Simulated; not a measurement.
# LaRbO2, revPBE: a self-consistent calculation at fixed positions

Program: an electronic-structure code (development build), plane waves with its own PAW datasets. The cell is strained, with displaced atoms. It was generated, and needn't be a real material.

## Input

Lengths are in Å, energies in eV and positions fractional. Keys for the starting density, mixing and convergence are left out.

```yaml
crystal:
  lattice:
    - [3.692784, -0.00654, 0.058928]
    - [-1.852056, 3.135594, 0.016078]
    - [0.106953, -1.996138, 6.600447]
  atoms:
    - { symbol: La, position: [0.540921, 0.01038, 0.493861] }
    - { symbol: Rb, position: [0.978152, 0.021903, 0.981509] }
    - { symbol: O, position: [0.272602, 0.44592, 0.658431] }
    - { symbol: O, position: [0.725346, 0.526049, 0.336029] }
kpoints:
  mp_grid: { grid: [6, 6, 3], shift: [0.5, 0.0, 0.5] }
magnetization:
  spin_polarized: false
scf:
  occupations: { method: gaussian, width: 0.0153 }
  lower_state_search: "off"
hamiltonian:
  pseudopotentials: { kind: paw }
  xc: revpbe
basis:
  ecutwfc: 420
```

## Result

- Free energy: -10671.0723 eV per cell, -2667.7681 eV per atom (its zero depends on the PAW datasets)
- Energy extrapolated to zero smearing: -10671.0723 eV per cell
- Valence electrons: 32
- k-points at the start of the run: 54
- Spin: not polarised

Electrons near each atom are the smooth valence density's integral over a sphere (radii in Å: La 1.40, Rb 1.40, O 0.95). The spheres may overlap, only waves up to 11 Å⁻¹ are summed, and the values aren't ionic charges.

| Atom | Electrons |
|---|---|
| La 1 | 8.55 |
| Rb 2 | 7.50 |
| O 3 | 5.68 |
| O 4 | 5.71 |

Long-wave Fourier components of the smooth valence density, as the integral over the cell of the density times exp(-iG·r), in electrons:

| h k l | d, Å | Re | Im |
|---|---|---|---|
| 0 0 1 | 6.626 | -7.59 | 0.42 |
| 0 0 2 | 3.313 | 4.95 | 1.27 |
| 1 0 0 | 3.155 | -1.31 | 1.73 |
| 1 -1 0 | 3.140 | 3.63 | 1.75 |
| 0 1 -1 | 3.080 | 2.75 | -0.44 |
| 1 -1 1 | 3.045 | -1.07 | 1.57 |
| 0 1 0 | 3.011 | -0.62 | -1.64 |
| 1 0 -1 | 2.988 | 1.05 | -1.02 |
| 1 0 1 | 2.727 | 14.9 | 0.35 |
| 1 -1 -1 | 2.667 | 11.6 | -0.67 |
| 0 1 -2 | 2.616 | 11.8 | -1.39 |
| 1 -1 2 | 2.502 | 5.04 | 1.62 |
| 0 1 1 | 2.495 | 5.91 | 0.60 |
| 1 0 -2 | 2.432 | 7.71 | 0.40 |

This state isn't known to be the ground state.
